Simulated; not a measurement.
# Cl6Sn2, a composed functional: a self-consistent calculation at fixed positions

Program: an electronic-structure code (development build), plane waves with its own PAW datasets. The cell is a known structure type with other elements put in, then strained and with its atoms displaced. It was generated, and needn't be a real material.

## Input

Lengths are in Å, energies in eV and positions fractional. Keys for the starting density, mixing and convergence are left out.

```yaml
crystal:
  lattice:
    - [-0.057719, 6.934483, -0.005152]
    - [6.096913, -3.517542, -0.087865]
    - [-1.832505, 3.487214, -5.863744]
  atoms:
    - { symbol: Cl, position: [0.730611, 0.993799, 0.99576] }
    - { symbol: Cl, position: [0.264647, 0.008642, 0.997589] }
    - { symbol: Cl, position: [0.303296, 0.163929, 0.552621] }
    - { symbol: Cl, position: [0.695428, 0.827618, 0.447384] }
    - { symbol: Cl, position: [0.187866, 0.550178, 0.191783] }
    - { symbol: Cl, position: [0.819234, 0.442842, 0.805231] }
    - { symbol: Sn, position: [0.345684, 0.916629, 0.217947] }
    - { symbol: Sn, position: [0.65005, 0.083706, 0.770736] }
kpoints:
  mp_grid: { grid: [3, 3, 3], shift: [0.0, 0.5, 0.5] }
magnetization:
  spin_polarized: false
scf:
  occupations: { method: fermi_dirac }
  lower_state_search: "off"
hamiltonian:
  pseudopotentials: { kind: paw }
  xc: { exchange: slater, correlation: lyp }
basis:
  ecutwfc: 420
```

## Result

- Free energy: -17801.9534 eV per cell, -2225.2442 eV per atom (its zero depends on the PAW datasets)
- Energy extrapolated to zero smearing: -17801.8510 eV per cell
- Valence electrons: 70
- k-points at the start of the run: 14
- Spin: not polarised

Electrons near each atom are the smooth valence density's integral over a sphere (radii in Å: Cl 1.28, Sn 1.40). The spheres may overlap, only waves up to 11 Å⁻¹ are summed, and the values aren't ionic charges.

| Atom | Electrons |
|---|---|
| Cl 1 | 6.35 |
| Cl 2 | 6.35 |
| Cl 3 | 6.26 |
| Cl 4 | 6.28 |
| Cl 5 | 6.25 |
| Cl 6 | 6.29 |
| Sn 7 | 12.91 |
| Sn 8 | 12.96 |

Long-wave Fourier components of the smooth valence density, as its integral over the cell times exp(-iG·r), in electrons:

| h k l | d, Å | Re | Im |
|---|---|---|---|
| 0 0 1 | 5.887 | 8.40 | 0.40 |
| 0 1 0 | 5.826 | 26.2 | -0.20 |
| 1 -1 1 | 5.691 | -12.9 | -0.73 |
| 1 0 0 | 5.614 | -13.7 | -0.37 |
| 1 -1 0 | 5.056 | -21.0 | -0.15 |
| 1 0 1 | 5.013 | -22.1 | -0.91 |
| 0 1 -1 | 4.880 | -11.9 | -0.34 |
| 0 1 1 | 3.660 | 18.8 | 0.48 |
| 1 -1 2 | 3.528 | 21.4 | 0.87 |
| 1 -2 1 | 3.516 | -10.9 | 0.37 |
| 1 0 -1 | 3.506 | 20.5 | -0.52 |
| 2 -1 1 | 3.467 | 26.5 | 0.07 |
| 1 1 0 | 3.466 | -11.6 | -0.28 |
| 1 -1 -1 | 3.085 | -9.02 | 0.40 |

This state isn't known to be the ground state.
